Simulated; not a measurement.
# Ba2In4Ir2, PBE: a self-consistent calculation at fixed positions

Program: an electronic-structure code (development build), plane waves with its own PAW datasets. The cell is strained, with displaced atoms. It was generated, and needn't be a real material.

## Input

Lengths are in Å, energies in eV and positions fractional. Keys for the starting density, mixing and convergence are left out.

```yaml
crystal:
  lattice:
    - [4.531364, 0.002832, 0.041686]
    - [2.262005, -5.839797, 0.036111]
    - [-0.075793, 0.021378, -8.254185]
  atoms:
    - { symbol: Ba, position: [0.113509, 0.906872, 0.753114] }
    - { symbol: Ba, position: [0.919287, 0.101999, 0.263082] }
    - { symbol: In, position: [0.31765, 0.324882, 0.936629] }
    - { symbol: In, position: [0.653239, 0.666818, 0.420135] }
    - { symbol: In, position: [0.715001, 0.595294, 0.078662] }
    - { symbol: In, position: [0.276765, 0.308042, 0.530038] }
    - { symbol: Ir, position: [0.808981, 0.415247, 0.742717] }
    - { symbol: Ir, position: [0.166242, 0.558628, 0.259857] }
kpoints:
  mp_grid: { grid: [4, 3, 2], shift: [0.5, 0.0, 0.0] }
magnetization:
  spin_polarized: false
scf:
  occupations: { method: fermi_dirac }
  lower_state_search: "off"
hamiltonian:
  pseudopotentials: { kind: paw }
  xc: pbe
basis:
  ecutwfc: 420
```

## Result

- Free energy: -58162.6955 eV per cell, -7270.3369 eV per atom (its zero depends on the PAW datasets)
- Energy extrapolated to zero smearing: -58162.6303 eV per cell
- Valence electrons: 106
- k-points at the start of the run: 12
- Spin: not polarised

Electrons near each atom are the smooth valence density's integral over a sphere (radii in Å: Ba 1.40, In 1.40, Ir 1.40). The spheres may overlap, only waves up to 11 Å⁻¹ are summed, and the values aren't ionic charges.

| Atom | Electrons |
|---|---|
| Ba 1 | 7.41 |
| Ba 2 | 7.43 |
| In 3 | 11.53 |
| In 4 | 11.60 |
| In 5 | 11.67 |
| In 6 | 11.57 |
| Ir 7 | 15.88 |
| Ir 8 | 16.10 |

Long-wave Fourier components of the smooth valence density, as its integral over the cell times exp(-iG·r), in electrons:

| h k l | d, Å | Re | Im |
|---|---|---|---|
| 0 0 1 | 8.253 | -2.94 | -4.48 |
| 0 1 0 | 5.841 | -38.2 | -6.90 |
| 0 1 -1 | 4.780 | -19.7 | -6.48 |
| 0 1 1 | 4.756 | 14.4 | 3.81 |
| 1 0 0 | 4.226 | 7.04 | -1.06 |
| 1 1 0 | 4.222 | -11.0 | -6.67 |
| 0 0 2 | 4.127 | -10.4 | 4.90 |
| 1 1 -1 | 3.788 | -9.87 | -2.06 |
| 1 0 -1 | 3.785 | 3.60 | 2.88 |
| 1 0 1 | 3.739 | -3.65 | 1.74 |
| 1 1 1 | 3.730 | 14.9 | 5.27 |
| 0 1 -2 | 3.379 | 2.20 | -5.04 |
| 0 1 2 | 3.362 | 1.36 | -3.22 |
| 1 1 -2 | 2.980 | -14.3 | 2.06 |

This state isn't known to be the ground state.
